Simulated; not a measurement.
# Tb2S4Cs2, PBE: a self-consistent calculation at fixed positions

Program: an electronic-structure code (development build), plane waves with its own PAW datasets. The cell is a known structure type with other elements put in, at an estimated volume. It was generated, and needn't be a real material.

## Input

Lengths are in Å, energies in eV and positions fractional. Keys for the starting density, mixing and convergence are left out.

```yaml
crystal:
  lattice:
    - [2.0824281, 1.20228939, 7.66690486]
    - [-2.0824281, 3.60686816, 0.0]
    - [2.0824281, 6.01144693, -7.66690486]
  atoms:
    - { symbol: Tb, position: [0.0, 0.5, 0.5] }
    - { symbol: Tb, position: [0.5, 0.5, 0.0] }
    - { symbol: S, position: [0.4642, 0.2321, 0.7679] }
    - { symbol: S, position: [0.9642, 0.2321, 0.2679] }
    - { symbol: S, position: [0.0358, 0.7679, 0.7321] }
    - { symbol: S, position: [0.5358, 0.7679, 0.2321] }
    - { symbol: Cs, position: [0.0, 0.0, 0.0] }
    - { symbol: Cs, position: [0.5, 0.0, 0.5] }
kpoints:
  mp_grid: { grid: [3, 5, 3], shift: [0.5, 0.5, 0.0] }
magnetization:
  spin_polarized: true
scf:
  occupations: { method: fermi_dirac, width: 0.0145 }
hamiltonian:
  pseudopotentials: { kind: paw }
  xc: pbe
basis:
  ecutwfc: 420
```

## Result

- Free energy: -34851.5900 eV per cell, -4356.4487 eV per atom (its zero depends on the PAW datasets)
- Energy extrapolated to zero smearing: -34851.5900 eV per cell
- Valence electrons: 80
- k-points at the start of the run: 23 (the crystal's symmetry wasn't imposed)
- Spin: collinear
- Total spin moment of the cell: about 0.0 μB

Electrons near each atom are the smooth valence density's integral over a sphere (radii in Å: Tb 1.40, S 1.32, Cs 1.40). The spheres may overlap, only waves up to 11 Å⁻¹ are summed, and the values aren't ionic charges. The spin moments are the program's own, from other spheres that don't overlap.

| Atom | Electrons | Spin moment, μB |
|---|---|---|
| Tb 1 | 16.62 | -5.86 |
| Tb 2 | 16.62 | 5.86 |
| S 3 | 5.36 | 0.01 |
| S 4 | 5.36 | -0.01 |
| S 5 | 5.36 | -0.01 |
| S 6 | 5.36 | 0.01 |
| Cs 7 | 6.73 | 0.00 |
| Cs 8 | 6.73 | 0.00 |

Long-wave Fourier components of the smooth valence density, as its integral over the cell times exp(-iG·r), in electrons:

| h k l | d, Å | Re | Im |
|---|---|---|---|
| 1 0 -1 | 7.667 | -26.7 | 0.00 |
| 2 0 -2 | 3.833 | 24.0 | 0.00 |
| 0 1 0 | 3.563 | -16.1 | 0.00 |
| 1 0 1 | 3.563 | -16.1 | 0.00 |
| 0 1 2 | 3.563 | -16.1 | 0.00 |
| 0 0 2 | 3.442 | 20.0 | 0.00 |
| 1 -1 -1 | 3.442 | 20.0 | 0.00 |
| 1 1 1 | 3.442 | 20.0 | 0.00 |
| 1 1 -1 | 3.055 | 39.6 | 0.00 |
| 2 0 0 | 3.055 | 39.6 | 0.00 |
| 1 -1 -3 | 3.055 | 39.6 | 0.00 |
| 1 0 -3 | 2.838 | -11.6 | 0.00 |
| 2 -1 -2 | 2.838 | -11.6 | 0.00 |
| 2 1 0 | 2.838 | -11.6 | 0.00 |

This state isn't known to be the ground state. An open f shell has many self-consistent states, and a run often ends in a higher one.
